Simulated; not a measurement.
# Bi2O9PNb2, r2SCAN: a self-consistent calculation at fixed positions

Program: an electronic-structure code (development build), plane waves with its own PAW datasets. The cell is a known structure type with other elements put in, at an estimated volume. It was generated, and needn't be a real material.

## Input

Lengths are in Å, energies in eV and positions fractional. Keys for the starting density, mixing and convergence are left out.

```yaml
crystal:
  lattice:
    - [-2.689055, 2.694441, 0.0]
    - [2.689055, 0.0, 12.500287]
    - [2.689055, 2.694441, 0.0]
  atoms:
    - { symbol: Bi, position: [0.202, 0.404, 0.798] }
    - { symbol: Bi, position: [0.798, 0.596, 0.202] }
    - { symbol: O, position: [0.25, 0.5, 0.25] }
    - { symbol: O, position: [0.5, 0.0, 0.5] }
    - { symbol: P, position: [0.0, 0.0, 0.0] }
    - { symbol: O, position: [0.088, 0.176, 0.412] }
    - { symbol: O, position: [0.412, 0.824, 0.088] }
    - { symbol: Nb, position: [0.412, 0.824, 0.588] }
    - { symbol: Nb, position: [0.588, 0.176, 0.412] }
    - { symbol: O, position: [0.324, 0.648, 0.676] }
    - { symbol: O, position: [0.676, 0.352, 0.324] }
    - { symbol: O, position: [0.912, 0.824, 0.588] }
    - { symbol: O, position: [0.588, 0.176, 0.912] }
    - { symbol: O, position: [0.75, 0.5, 0.75] }
kpoints:
  mp_grid: { grid: [5, 2, 5], shift: [0.0, 0.0, 0.0] }
magnetization:
  spin_polarized: false
scf:
  occupations: { method: fermi_dirac }
  lower_state_search: "off"
hamiltonian:
  pseudopotentials: { kind: paw }
  xc: r2scan
basis:
  ecutwfc: 500
```

## Result

- Free energy: -39823.5950 eV per cell, -2844.5425 eV per atom (its zero depends on the PAW datasets)
- Energy extrapolated to zero smearing: -39823.4940 eV per cell
- Valence electrons: 115
- k-points at the start of the run: 18
- Spin: not polarised

Electrons near each atom are the smooth valence density's integral over a sphere (radii in Å: Bi 1.40, O 0.95, P 1.39, Nb 1.40). The spheres may overlap, only waves up to 11 Å⁻¹ are summed, and the values aren't ionic charges.

| Atom | Electrons |
|---|---|
| Bi 1 | 12.66 |
| Bi 2 | 12.66 |
| O 3 | 5.76 |
| O 4 | 5.56 |
| P 5 | 3.59 |
| O 6 | 5.84 |
| O 7 | 5.84 |
| Nb 8 | 12.10 |
| Nb 9 | 12.10 |
| O 10 | 5.56 |
| O 11 | 5.56 |
| O 12 | 5.84 |
| O 13 | 5.84 |
| O 14 | 5.76 |

Long-wave Fourier components of the smooth valence density, as its integral over the cell times exp(-iG·r), in electrons:

| h k l | d, Å | Re | Im |
|---|---|---|---|
| 0 1 0 | 12.500 | -10.2 | 0.00 |
| 0 2 0 | 6.250 | -0.04 | 0.00 |
| 0 3 0 | 4.167 | -25.4 | 0.00 |
| 1 0 0 | 3.763 | -15.3 | 0.00 |
| 1 -1 0 | 3.763 | -15.3 | 0.00 |
| 0 0 1 | 3.763 | -15.3 | 0.00 |
| 0 1 1 | 3.763 | -15.3 | 0.00 |
| 0 1 -1 | 3.463 | -5.90 | 0.00 |
| 1 1 0 | 3.463 | -5.90 | 0.00 |
| 1 -2 0 | 3.463 | -5.90 | 0.00 |
| 0 2 1 | 3.463 | -5.90 | 0.00 |
| 0 4 0 | 3.125 | -13.7 | 0.00 |
| 0 2 -1 | 3.029 | 18.6 | 0.00 |
| 0 3 1 | 3.029 | 18.6 | 0.00 |

This state isn't known to be the ground state.
